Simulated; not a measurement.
# I4Cu2Ag2, PBE: a self-consistent calculation at fixed positions

Program: an electronic-structure code (development build), plane waves with its own PAW datasets. The cell is a known structure type with other elements put in, at an estimated volume. It was generated, and needn't be a real material.

## Input

Lengths are in Å, energies in eV and positions fractional. Keys for the starting density, mixing and convergence are left out.

```yaml
crystal:
  lattice:
    - [-3.983434, 3.983434, 3.658645]
    - [3.983434, -3.983434, 3.658645]
    - [3.983434, 3.983434, -3.658645]
  atoms:
    - { symbol: I, position: [0.682, 0.182, 0.864] }
    - { symbol: I, position: [0.182, 0.318, 0.5] }
    - { symbol: I, position: [0.318, 0.818, 0.136] }
    - { symbol: I, position: [0.818, 0.682, 0.5] }
    - { symbol: Cu, position: [0.25, 0.25, 0.0] }
    - { symbol: Cu, position: [0.75, 0.75, 0.0] }
    - { symbol: Ag, position: [0.25, 0.75, 0.5] }
    - { symbol: Ag, position: [0.75, 0.25, 0.5] }
kpoints:
  mp_grid: { grid: [4, 4, 3], shift: [0.5, 0.5, 0.0] }
magnetization:
  spin_polarized: false
scf:
  occupations: { method: fermi_dirac }
  lower_state_search: "off"
hamiltonian:
  pseudopotentials: { kind: paw }
  xc: pbe
basis:
  ecutwfc: 420
```

## Result

- Free energy: -58480.9589 eV per cell, -7310.1199 eV per atom (its zero depends on the PAW datasets)
- Energy extrapolated to zero smearing: -58480.9498 eV per cell
- Valence electrons: 144
- k-points at the start of the run: 16
- Spin: not polarised

Electrons near each atom are the smooth valence density's integral over a sphere (radii in Å: I 1.40, Cu 1.40, Ag 1.40). The spheres may overlap, only waves up to 11 Å⁻¹ are summed, and the values aren't ionic charges.

| Atom | Electrons |
|---|---|
| I 1 | 15.08 |
| I 2 | 15.08 |
| I 3 | 15.08 |
| I 4 | 15.08 |
| Cu 5 | 17.81 |
| Cu 6 | 17.81 |
| Ag 7 | 18.09 |
| Ag 8 | 18.09 |

Long-wave Fourier components of the smooth valence density, as its integral over the cell times exp(-iG·r), in electrons:

| h k l | d, Å | Re | Im |
|---|---|---|---|
| 0 0 1 | 5.633 | -8.60 | 0.00 |
| 1 -1 0 | 5.633 | -8.60 | 0.00 |
| 1 -1 1 | 3.983 | 29.4 | 0.00 |
| 1 -1 -1 | 3.983 | 29.4 | 0.00 |
| 1 1 -1 | 3.659 | -12.9 | 0.00 |
| 2 -1 -1 | 3.203 | -29.2 | 0.00 |
| 1 0 -2 | 3.203 | 29.2 | 0.00 |
| 1 -2 0 | 3.203 | -29.2 | 0.00 |
| 2 -1 0 | 3.203 | 29.2 | 0.00 |
| 0 1 1 | 3.203 | 29.2 | 0.00 |
| 0 1 -2 | 3.203 | -29.2 | 0.00 |
| 1 0 1 | 3.203 | -29.2 | 0.00 |
| 1 -2 1 | 3.203 | 29.2 | 0.00 |
| 2 0 -1 | 3.068 | -10.7 | 0.00 |

This state isn't known to be the ground state.
